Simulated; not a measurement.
# K3Te3As2, RPBE: a self-consistent calculation at fixed positions

Program: an electronic-structure code (development build), plane waves with its own PAW datasets. The cell is a known structure type with other elements put in, at an estimated volume. It was generated, and needn't be a real material.

## Input

Lengths are in Å, energies in eV and positions fractional. Keys for the starting density, mixing and convergence are left out.

```yaml
crystal:
  lattice:
    - [3.156281, 5.466836, 0.0]
    - [-3.156281, 5.466836, 0.0]
    - [-3.156281, 1.822275, 7.499902]
  atoms:
    - { symbol: K, position: [0.5, 0.0, 0.5] }
    - { symbol: Te, position: [0.5, 0.5, 0.0] }
    - { symbol: Te, position: [0.0, 0.5, 0.0] }
    - { symbol: Te, position: [0.5, 0.0, 0.0] }
    - { symbol: K, position: [0.0926, 0.8148, 0.2778] }
    - { symbol: K, position: [0.9074, 0.1852, 0.7222] }
    - { symbol: As, position: [0.7544, 0.4912, 0.2632] }
    - { symbol: As, position: [0.2456, 0.5088, 0.7368] }
kpoints:
  mp_grid: { grid: [4, 4, 3], shift: [0.0, 0.5, 0.5] }
magnetization:
  spin_polarized: false
scf:
  occupations: { method: gaussian, width: 0.0132 }
  lower_state_search: "off"
hamiltonian:
  pseudopotentials: { kind: paw }
  xc: rpbe
basis:
  ecutwfc: 420
```

## Result

- Free energy: -35317.8835 eV per cell, -4414.7354 eV per atom (its zero depends on the PAW datasets)
- Energy extrapolated to zero smearing: -35317.8831 eV per cell
- Valence electrons: 105
- k-points at the start of the run: 16
- Spin: not polarised

Electrons near each atom are the smooth valence density's integral over a sphere (radii in Å: K 1.40, Te 1.40, As 1.40). The spheres may overlap, only waves up to 11 Å⁻¹ are summed, and the values aren't ionic charges.

| Atom | Electrons |
|---|---|
| K 1 | 7.79 |
| Te 2 | 14.10 |
| Te 3 | 14.10 |
| Te 4 | 14.10 |
| K 5 | 7.84 |
| K 6 | 7.84 |
| As 7 | 14.13 |
| As 8 | 14.13 |

Long-wave Fourier components of the smooth valence density, as its integral over the cell times exp(-iG·r), in electrons:

| h k l | d, Å | Re | Im |
|---|---|---|---|
| 0 0 1 | 7.500 | 30.5 | 0.00 |
| 1 1 0 | 5.312 | -7.57 | 0.00 |
| 0 1 1 | 5.312 | -7.57 | 0.00 |
| 1 0 0 | 5.312 | -7.57 | 0.00 |
| 1 1 1 | 4.917 | -26.1 | 0.00 |
| 0 1 0 | 4.917 | -26.1 | 0.00 |
| 1 0 -1 | 4.917 | -26.1 | 0.00 |
| 1 1 -1 | 3.920 | 9.57 | 0.00 |
| 0 1 2 | 3.920 | 9.57 | 0.00 |
| 1 0 1 | 3.920 | 9.57 | 0.00 |
| 0 0 2 | 3.750 | 5.27 | 0.00 |
| 1 1 2 | 3.474 | -23.8 | 0.00 |
| 0 1 -1 | 3.474 | -23.8 | 0.00 |
| 1 0 -2 | 3.474 | -23.8 | 0.00 |

This state isn't known to be the ground state.
